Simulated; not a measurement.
# B6Rh3Lu2, r2SCAN: a self-consistent calculation at fixed positions

Program: an electronic-structure code (development build), plane waves with its own PAW datasets. The cell is a known structure type with other elements put in, at an estimated volume. It was generated, and needn't be a real material.

## Input

Lengths are in Å, energies in eV and positions fractional. Keys for the starting density, mixing and convergence are left out.

```yaml
crystal:
  lattice:
    - [3.907302, 4.416839, 0.0]
    - [3.907302, -4.416839, 0.0]
    - [0.0, 0.0, -3.522205]
  atoms:
    - { symbol: B, position: [0.391, 0.077, 0.5] }
    - { symbol: B, position: [0.609, 0.923, 0.5] }
    - { symbol: B, position: [0.077, 0.391, 0.5] }
    - { symbol: B, position: [0.923, 0.609, 0.5] }
    - { symbol: Rh, position: [0.0, 0.0, 0.5] }
    - { symbol: B, position: [0.376, 0.376, 0.5] }
    - { symbol: B, position: [0.624, 0.624, 0.5] }
    - { symbol: Rh, position: [0.223, 0.223, 0.0] }
    - { symbol: Rh, position: [0.777, 0.777, 0.0] }
    - { symbol: Lu, position: [0.2768, 0.7232, 0.0] }
    - { symbol: Lu, position: [0.7232, 0.2768, 0.0] }
kpoints:
  mp_grid: { grid: [3, 3, 5], shift: [0.5, 0.5, 0.0] }
magnetization:
  spin_polarized: false
scf:
  occupations: { method: fermi_dirac }
  lower_state_search: "off"
hamiltonian:
  pseudopotentials: { kind: paw }
  xc: r2scan
basis:
  ecutwfc: 500
```

## Result

- Free energy: -49679.1084 eV per cell, -4516.2826 eV per atom (its zero depends on the PAW datasets)
- Energy extrapolated to zero smearing: -49679.0395 eV per cell
- Valence electrons: 119
- k-points at the start of the run: 12
- Spin: not polarised

Electrons near each atom are the smooth valence density's integral over a sphere (radii in Å: B 1.15, Rh 1.40, Lu 1.40). The spheres may overlap, only waves up to 11 Å⁻¹ are summed, and the values aren't ionic charges.

| Atom | Electrons |
|---|---|
| B 1 | 3.27 |
| B 2 | 3.27 |
| B 3 | 3.27 |
| B 4 | 3.27 |
| Rh 5 | 16.88 |
| B 6 | 3.30 |
| B 7 | 3.30 |
| Rh 8 | 17.03 |
| Rh 9 | 17.03 |
| Lu 10 | 22.95 |
| Lu 11 | 22.95 |

Long-wave Fourier components of the smooth valence density, as its integral over the cell times exp(-iG·r), in electrons:

| h k l | d, Å | Re | Im |
|---|---|---|---|
| 0 1 0 | 5.853 | 9.57 | 0.00 |
| 1 0 0 | 5.853 | 9.57 | 0.00 |
| 1 -1 0 | 4.417 | 2.97 | 0.00 |
| 1 1 0 | 3.907 | 20.4 | 0.00 |
| 0 0 1 | 3.522 | 39.2 | 0.00 |
| 0 1 1 | 3.018 | -11.2 | 0.00 |
| 0 1 -1 | 3.018 | -11.2 | 0.00 |
| 1 0 1 | 3.018 | -11.2 | 0.00 |
| 1 0 -1 | 3.018 | -11.2 | 0.00 |
| 0 2 0 | 2.926 | -38.9 | 0.00 |
| 2 0 0 | 2.926 | -38.9 | 0.00 |
| 1 -2 0 | 2.755 | 26.7 | 0.00 |
| 2 -1 0 | 2.755 | 26.7 | 0.00 |
| 1 -1 1 | 2.754 | -21.2 | 0.00 |

This state isn't known to be the ground state.
